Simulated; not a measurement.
# PtH3Pd, r2SCAN: a self-consistent calculation at fixed positions

Program: an electronic-structure code (development build), plane waves with its own PAW datasets. The cell is a known structure type with other elements put in, at an estimated volume. It was generated, and needn't be a real material.

## Input

Lengths are in Å, energies in eV and positions fractional. Keys for the starting density, mixing and convergence are left out.

```yaml
crystal:
  lattice:
    - [3.429987, 0.0, 0.0]
    - [0.0, 3.429987, 0.0]
    - [0.0, 0.0, 3.429987]
  atoms:
    - { symbol: Pt, position: [0.0, 0.0, 0.0] }
    - { symbol: H, position: [0.5, 0.0, 0.0] }
    - { symbol: H, position: [0.0, 0.5, 0.0] }
    - { symbol: H, position: [0.0, 0.0, 0.5] }
    - { symbol: Pd, position: [0.5, 0.5, 0.5] }
kpoints:
  mp_grid: { grid: [5, 5, 5], shift: [0.5, 0.5, 0.5] }
magnetization:
  spin_polarized: false
scf:
  occupations: { method: fermi_dirac }
  lower_state_search: "off"
hamiltonian:
  pseudopotentials: { kind: paw }
  xc: r2scan
basis:
  ecutwfc: 500
```

## Result

- Free energy: -19569.7260 eV per cell, -3913.9452 eV per atom (its zero depends on the PAW datasets)
- Energy extrapolated to zero smearing: -19569.7074 eV per cell
- Valence electrons: 39
- k-points at the start of the run: 10
- Spin: not polarised

Electrons near each atom are the smooth valence density's integral over a sphere (radii in Å: Pt 1.40, H 0.66, Pd 1.40). The spheres may overlap, only waves up to 11 Å⁻¹ are summed, and the values aren't ionic charges.

| Atom | Electrons |
|---|---|
| Pt 1 | 17.50 |
| H 2 | 0.73 |
| H 3 | 0.73 |
| H 4 | 0.73 |
| Pd 5 | 17.19 |

Long-wave Fourier components of the smooth valence density, as its integral over the cell times exp(-iG·r), in electrons:

| h k l | d, Å | Re | Im |
|---|---|---|---|
| 0 0 1 | 3.430 | -0.06 | 0.00 |
| 0 1 0 | 3.430 | -0.06 | 0.00 |
| 1 0 0 | 3.430 | -0.06 | 0.00 |
| 0 1 1 | 2.425 | 17.7 | 0.00 |
| 0 1 -1 | 2.425 | 17.7 | 0.00 |
| 1 0 1 | 2.425 | 17.7 | 0.00 |
| 1 0 -1 | 2.425 | 17.7 | 0.00 |
| 1 1 0 | 2.425 | 17.7 | 0.00 |
| 1 -1 0 | 2.425 | 17.7 | 0.00 |
| 1 1 1 | 1.980 | -2.31 | 0.00 |
| 1 1 -1 | 1.980 | -2.31 | 0.00 |
| 1 -1 1 | 1.980 | -2.31 | 0.00 |
| 1 -1 -1 | 1.980 | -2.31 | 0.00 |
| 0 0 2 | 1.715 | 11.4 | 0.00 |

This state isn't known to be the ground state.
